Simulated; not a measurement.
# O12W2Sr4Mn2, PBE +U: a self-consistent calculation at fixed positions

Program: an electronic-structure code (development build), plane waves with its own PAW datasets. The cell is a known structure type with other elements put in, at an estimated volume. It was generated, and needn't be a real material.

## Input

Lengths are in Å, energies in eV and positions fractional. Keys for the starting density, mixing and convergence are left out.

```yaml
crystal:
  lattice:
    - [0.0, 4.02208554, 4.02208554]
    - [4.02208554, 0.0, 4.02208554]
    - [8.04417108, 8.04417108, 0.0]
  atoms:
    - { symbol: O, position: [0.75, 0.25, 0.125] }
    - { symbol: O, position: [0.75, 0.25, 0.625] }
    - { symbol: O, position: [0.25, 0.75, 0.125] }
    - { symbol: O, position: [0.25, 0.75, 0.625] }
    - { symbol: O, position: [0.25, 0.75, 0.375] }
    - { symbol: O, position: [0.25, 0.75, 0.875] }
    - { symbol: O, position: [0.75, 0.25, 0.375] }
    - { symbol: O, position: [0.75, 0.25, 0.875] }
    - { symbol: O, position: [0.25, 0.25, 0.375] }
    - { symbol: O, position: [0.25, 0.25, 0.875] }
    - { symbol: O, position: [0.75, 0.75, 0.125] }
    - { symbol: O, position: [0.75, 0.75, 0.625] }
    - { symbol: W, position: [0.0, 0.0, 0.0], spin: 1.0 }
    - { symbol: W, position: [0.0, 0.0, 0.5], spin: -1.0 }
    - { symbol: Sr, position: [0.25, 0.25, 0.125] }
    - { symbol: Sr, position: [0.25, 0.25, 0.625] }
    - { symbol: Sr, position: [0.75, 0.75, 0.375] }
    - { symbol: Sr, position: [0.75, 0.75, 0.875] }
    - { symbol: Mn, position: [0.5, 0.5, 0.25], spin: 4.5 }
    - { symbol: Mn, position: [0.5, 0.5, 0.75], spin: -4.5 }
kpoints:
  mp_grid: { grid: [4, 4, 2], shift: [0.0, 0.0, 0.0] }
magnetization:
  spin_polarized: true
scf:
  occupations: { method: fermi_dirac }
hamiltonian:
  pseudopotentials: { kind: paw }
  xc: pbe
  hubbard:
    projectors: all-electron-ortho-atomic
    sites: [{ species: Mn, l: d, u_eff: 6.61 }]
basis:
  ecutwfc: 420
```

## Result

- Free energy: -49567.5281 eV per cell, -2478.3764 eV per atom (its zero depends on the PAW datasets)
- Energy extrapolated to zero smearing: -49567.5261 eV per cell
- Valence electrons: 170
- k-points at the start of the run: 20 (the crystal's symmetry wasn't imposed)
- Spin: collinear
- Total spin moment of the cell: about 0.0 μB

Electrons near each atom are the smooth valence density's integral over a sphere (radii in Å: O 0.95, W 1.40, Sr 1.40, Mn 1.40). The spheres may overlap, only waves up to 11 Å⁻¹ are summed, and the values aren't ionic charges. The spin moments are the program's own, from other spheres that don't overlap.

| Atom | Electrons | Spin moment, μB |
|---|---|---|
| O 1 | 5.71 | 0.01 |
| O 2 | 5.71 | -0.01 |
| O 3 | 5.71 | 0.01 |
| O 4 | 5.71 | -0.01 |
| O 5 | 5.71 | 0.01 |
| O 6 | 5.71 | -0.01 |
| O 7 | 5.71 | 0.01 |
| O 8 | 5.71 | -0.01 |
| O 9 | 5.71 | 0.01 |
| O 10 | 5.71 | -0.01 |
| O 11 | 5.71 | 0.01 |
| O 12 | 5.71 | -0.01 |
| W 13 | 12.82 | 0.00 |
| W 14 | 12.82 | 0.00 |
| Sr 15 | 8.00 | 0.00 |
| Sr 16 | 8.00 | 0.00 |
| Sr 17 | 8.00 | 0.00 |
| Sr 18 | 8.00 | 0.00 |
| Mn 19 | 14.95 | 4.03 |
| Mn 20 | 14.95 | -4.03 |

Long-wave Fourier components of the smooth valence density, as the integral over the cell of the density times exp(-iG·r), in electrons:

| h k l | d, Å | Re | Im |
|---|---|---|---|
| 0 0 2 | 4.644 | -4.76 | 0.00 |
| 0 1 0 | 4.644 | -4.76 | 0.00 |
| 1 0 0 | 4.644 | -4.76 | 0.00 |
| 1 1 2 | 4.644 | -4.76 | 0.00 |
| 0 1 2 | 4.022 | 38.4 | 0.00 |
| 1 0 2 | 4.022 | 38.4 | 0.00 |
| 1 1 0 | 4.022 | 38.4 | 0.00 |
| 0 1 -2 | 2.844 | 33.2 | 0.00 |
| 1 0 -2 | 2.844 | 33.2 | 0.00 |
| 1 1 4 | 2.844 | 33.2 | 0.00 |
| 1 2 2 | 2.844 | 33.2 | 0.00 |
| 1 -1 0 | 2.844 | 33.2 | 0.00 |
| 2 1 2 | 2.844 | 33.2 | 0.00 |
| 0 1 4 | 2.425 | -7.21 | 0.00 |

This state isn't known to be the ground state.
